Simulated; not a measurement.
# O4BeS, r2SCAN: a self-consistent calculation at fixed positions

Program: an electronic-structure code (development build), plane waves with its own PAW datasets. The cell is a crystal's, with a point defect. It was generated, and needn't be a real material. It carries a charge of +1 e.

## Input

Lengths are in Å, energies in eV and positions fractional. Keys for the starting density, mixing and convergence are left out.

```yaml
crystal:
  lattice:
    - [-0.081521, 4.453558, -0.006062]
    - [4.452146, -0.081521, -0.048304]
    - [2.222428, 2.190677, -3.419847]
  atoms:
    - { symbol: O, position: [0.001198, 0.994701, 0.008003] }
    - { symbol: Be, position: [0.732003, 0.239317, 0.52033] }
    - { symbol: O, position: [0.372807, 0.992694, 0.745725] }
    - { symbol: O, position: [0.989537, 0.115872, 0.258152] }
    - { symbol: O, position: [0.897654, 0.246689, 0.752183] }
    - { symbol: S, position: [0.7475, 0.636729, 0.255124] }
kpoints:
  mp_grid: { grid: [5, 5, 5], shift: [0.0, 0.5, 0.5] }
magnetization:
  spin_polarized: false
scf:
  occupations: { method: methfessel_paxton, width: 0.068 }
  lower_state_search: "off"
hamiltonian:
  pseudopotentials: { kind: paw }
  xc: r2scan
total_charge: 1
basis:
  ecutwfc: 500
```

## Result

- Free energy: -3258.7763 eV per cell, -543.1294 eV per atom (its zero depends on the PAW datasets)
- Energy extrapolated to zero smearing: -3258.7759 eV per cell
- Valence electrons: 31
- k-points at the start of the run: 63
- Spin: not polarised

Electrons near each atom are the smooth valence density's integral over a sphere (radii in Å: O 0.95, Be 1.31, S 1.32). The spheres may overlap, only waves up to 11 Å⁻¹ are summed, and the values aren't ionic charges.

| Atom | Electrons |
|---|---|
| O 1 | 6.12 |
| Be 2 | 5.90 |
| O 3 | 5.61 |
| O 4 | 5.55 |
| O 5 | 5.61 |
| S 6 | 6.62 |

Long-wave Fourier components of the smooth valence density, as the integral over the cell of the density times exp(-iG·r), in electrons:

| h k l | d, Å | Re | Im |
|---|---|---|---|
| 0 1 1 | 3.758 | 8.15 | 4.29 |
| 1 0 1 | 3.727 | 8.39 | -5.28 |
| 1 0 0 | 3.716 | 9.52 | 3.76 |
| 0 1 0 | 3.684 | 10.7 | -5.97 |
| 0 0 1 | 3.392 | 3.11 | 1.57 |
| 1 -1 0 | 3.206 | 2.61 | 1.72 |
| 1 1 1 | 3.091 | 5.70 | -1.57 |
| 1 -1 -1 | 2.346 | 2.33 | 8.53 |
| 1 -1 1 | 2.315 | 4.40 | -8.36 |
| 1 1 2 | 2.305 | 2.22 | 8.61 |
| 1 1 0 | 2.265 | 4.86 | -8.16 |
| 2 0 1 | 2.226 | -2.83 | -1.36 |
| 0 2 1 | 2.225 | -1.57 | 0.06 |
| 0 1 2 | 2.034 | -1.66 | 3.78 |

This state isn't known to be the ground state.
